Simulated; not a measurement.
# N8B4Pb4, r2SCAN: a self-consistent calculation at fixed positions

Program: an electronic-structure code (development build), plane waves with its own PAW datasets. The cell is a known structure type with other elements put in, at an estimated volume. It was generated, and needn't be a real material.

## Input

Lengths are in Å, energies in eV and positions fractional. Keys for the starting density, mixing and convergence are left out.

```yaml
crystal:
  lattice:
    - [5.610541, 0.0, 0.0]
    - [0.0, 11.853569, 0.0]
    - [0.0, 0.0, 3.90707]
  atoms:
    - { symbol: "N", position: [0.43, 0.144, 0.475] }
    - { symbol: "N", position: [0.57, 0.856, 0.975] }
    - { symbol: "N", position: [0.07, 0.644, 0.975] }
    - { symbol: "N", position: [0.93, 0.356, 0.475] }
    - { symbol: B, position: [0.62, 0.102, 0.46] }
    - { symbol: B, position: [0.38, 0.898, 0.96] }
    - { symbol: B, position: [0.88, 0.602, 0.96] }
    - { symbol: B, position: [0.12, 0.398, 0.46] }
    - { symbol: Pb, position: [0.1071, 0.1359, 0.0] }
    - { symbol: Pb, position: [0.8929, 0.8641, 0.5] }
    - { symbol: Pb, position: [0.3929, 0.6359, 0.5] }
    - { symbol: Pb, position: [0.6071, 0.3641, 0.0] }
    - { symbol: "N", position: [0.826, 0.059, 0.45] }
    - { symbol: "N", position: [0.174, 0.941, 0.95] }
    - { symbol: "N", position: [0.674, 0.559, 0.95] }
    - { symbol: "N", position: [0.326, 0.441, 0.45] }
kpoints:
  mp_grid: { grid: [3, 2, 5], shift: [0.0, 0.5, 0.0] }
magnetization:
  spin_polarized: false
scf:
  occupations: { method: fermi_dirac }
  lower_state_search: "off"
hamiltonian:
  pseudopotentials: { kind: paw }
  xc: r2scan
basis:
  ecutwfc: 500
```

## Result

- Free energy: -51380.5682 eV per cell, -3211.2855 eV per atom (its zero depends on the PAW datasets)
- Energy extrapolated to zero smearing: -51380.4135 eV per cell
- Valence electrons: 108
- k-points at the start of the run: 6
- Spin: not polarised

Electrons near each atom are the smooth valence density's integral over a sphere (radii in Å: N 1.02, B 1.15, Pb 1.40). The spheres may overlap, only waves up to 11 Å⁻¹ are summed, and the values aren't ionic charges.

| Atom | Electrons |
|---|---|
| N 1 | 5.17 |
| N 2 | 5.17 |
| N 3 | 5.17 |
| N 4 | 5.17 |
| B 5 | 5.28 |
| B 6 | 5.28 |
| B 7 | 5.28 |
| B 8 | 5.28 |
| Pb 9 | 11.78 |
| Pb 10 | 11.78 |
| Pb 11 | 11.78 |
| Pb 12 | 11.78 |
| N 13 | 5.11 |
| N 14 | 5.11 |
| N 15 | 5.11 |
| N 16 | 5.11 |

Long-wave Fourier components of the smooth valence density, as its integral over the cell times exp(-iG·r), in electrons:

| h k l | d, Å | Re | Im |
|---|---|---|---|
| 0 2 0 | 5.927 | 5.60 | 0.00 |
| 1 1 0 | 5.071 | 14.7 | 0.00 |
| 1 -1 0 | 5.071 | 14.7 | 0.00 |
| 1 2 0 | 4.074 | -15.7 | 0.00 |
| 1 -2 0 | 4.074 | 15.7 | 0.00 |
| 0 1 1 | 3.711 | -4.73 | -4.87 |
| 0 1 -1 | 3.711 | 4.73 | -4.87 |
| 1 3 0 | 3.231 | -4.34 | 0.00 |
| 1 -3 0 | 3.231 | -4.34 | 0.00 |
| 1 1 1 | 3.095 | 3.84 | -22.8 |
| 1 1 -1 | 3.095 | -3.84 | -22.8 |
| 1 -1 1 | 3.095 | 3.84 | -22.8 |
| 1 -1 -1 | 3.095 | -3.84 | -22.8 |
| 0 4 0 | 2.963 | -43.4 | 0.00 |

This state isn't known to be the ground state.
